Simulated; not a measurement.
# Ca3Tb3Ga9, PBE +U: a self-consistent calculation at fixed positions

Program: an electronic-structure code (development build), plane waves with its own PAW datasets. The cell is a known structure type with other elements put in, at an estimated volume. It was generated, and needn't be a real material.

## Input

Lengths are in Å, energies in eV and positions fractional. Keys for the starting density, mixing and convergence are left out.

```yaml
crystal:
  lattice:
    - [6.596739, 0.0, 0.0]
    - [0.0, 6.596739, 0.0]
    - [0.0, 0.0, 6.596739]
  atoms:
    - { symbol: Ca, position: [0.0, 0.5, 0.5] }
    - { symbol: Ca, position: [0.5, 0.0, 0.5] }
    - { symbol: Ca, position: [0.5, 0.5, 0.0] }
    - { symbol: Tb, position: [0.5, 0.0, 0.0] }
    - { symbol: Tb, position: [0.0, 0.5, 0.0] }
    - { symbol: Tb, position: [0.0, 0.0, 0.5] }
    - { symbol: Ga, position: [0.0, 0.0, 0.0] }
    - { symbol: Ga, position: [0.29015, 0.29015, 0.29015] }
    - { symbol: Ga, position: [0.70985, 0.29015, 0.29015] }
    - { symbol: Ga, position: [0.70985, 0.70985, 0.29015] }
    - { symbol: Ga, position: [0.29015, 0.70985, 0.29015] }
    - { symbol: Ga, position: [0.29015, 0.70985, 0.70985] }
    - { symbol: Ga, position: [0.70985, 0.70985, 0.70985] }
    - { symbol: Ga, position: [0.70985, 0.29015, 0.70985] }
    - { symbol: Ga, position: [0.29015, 0.29015, 0.70985] }
kpoints:
  mp_grid: { grid: [3, 3, 3], shift: [0.0, 0.0, 0.0] }
magnetization:
  spin_polarized: false
scf:
  occupations: { method: fermi_dirac }
hamiltonian:
  pseudopotentials: { kind: paw }
  xc: pbe
  hubbard: { projectors: atomic, sites: [{ species: Tb, l: f, u_eff: 3.75 }] }
basis:
  ecutwfc: 420
```

## Result

- Free energy: -69311.7551 eV per cell, -4620.7837 eV per atom (its zero depends on the PAW datasets)
- Energy extrapolated to zero smearing: -69311.5149 eV per cell
- Valence electrons: 204
- k-points at the start of the run: 14 (the crystal's symmetry wasn't imposed)
- Spin: not polarised

Electrons near each atom are the smooth valence density's integral over a sphere (radii in Å: Ca 1.40, Tb 1.40, Ga 1.40). The spheres may overlap, only waves up to 11 Å⁻¹ are summed, and the values aren't ionic charges.

| Atom | Electrons |
|---|---|
| Ca 1 | 8.95 |
| Ca 2 | 8.95 |
| Ca 3 | 8.95 |
| Tb 4 | 16.93 |
| Tb 5 | 16.93 |
| Tb 6 | 16.93 |
| Ga 7 | 11.75 |
| Ga 8 | 12.20 |
| Ga 9 | 12.20 |
| Ga 10 | 12.20 |
| Ga 11 | 12.20 |
| Ga 12 | 12.20 |
| Ga 13 | 12.20 |
| Ga 14 | 12.20 |
| Ga 15 | 12.20 |

Eigenvalues of the Hubbard occupation matrices (for one spin):

- Tb 4 4f: 0.02 0.03 0.19 0.99 1.00 1.00 1.00
- Tb 5 4f: 0.02 0.03 0.19 0.99 1.00 1.00 1.00
- Tb 6 4f: 0.02 0.03 0.19 0.99 1.00 1.00 1.00

Long-wave Fourier components of the smooth valence density, as its integral over the cell times exp(-iG·r), in electrons:

| h k l | d, Å | Re | Im |
|---|---|---|---|
| 0 0 1 | 6.597 | -3.77 | 0.00 |
| 0 1 0 | 6.597 | -3.77 | 0.00 |
| 1 0 0 | 6.597 | -3.77 | 0.00 |
| 0 1 1 | 4.665 | -6.18 | 0.00 |
| 0 1 -1 | 4.665 | -6.18 | 0.00 |
| 1 0 1 | 4.665 | -6.18 | 0.00 |
| 1 0 -1 | 4.665 | -6.18 | 0.00 |
| 1 1 0 | 4.665 | -6.18 | 0.00 |
| 1 -1 0 | 4.665 | -6.18 | 0.00 |
| 1 1 1 | 3.809 | -11.5 | 0.00 |
| 1 1 -1 | 3.809 | -11.5 | 0.00 |
| 1 -1 1 | 3.809 | -11.5 | 0.00 |
| 1 -1 -1 | 3.809 | -11.5 | 0.00 |
| 0 0 2 | 3.298 | -2.09 | 0.00 |

This state isn't known to be the ground state.
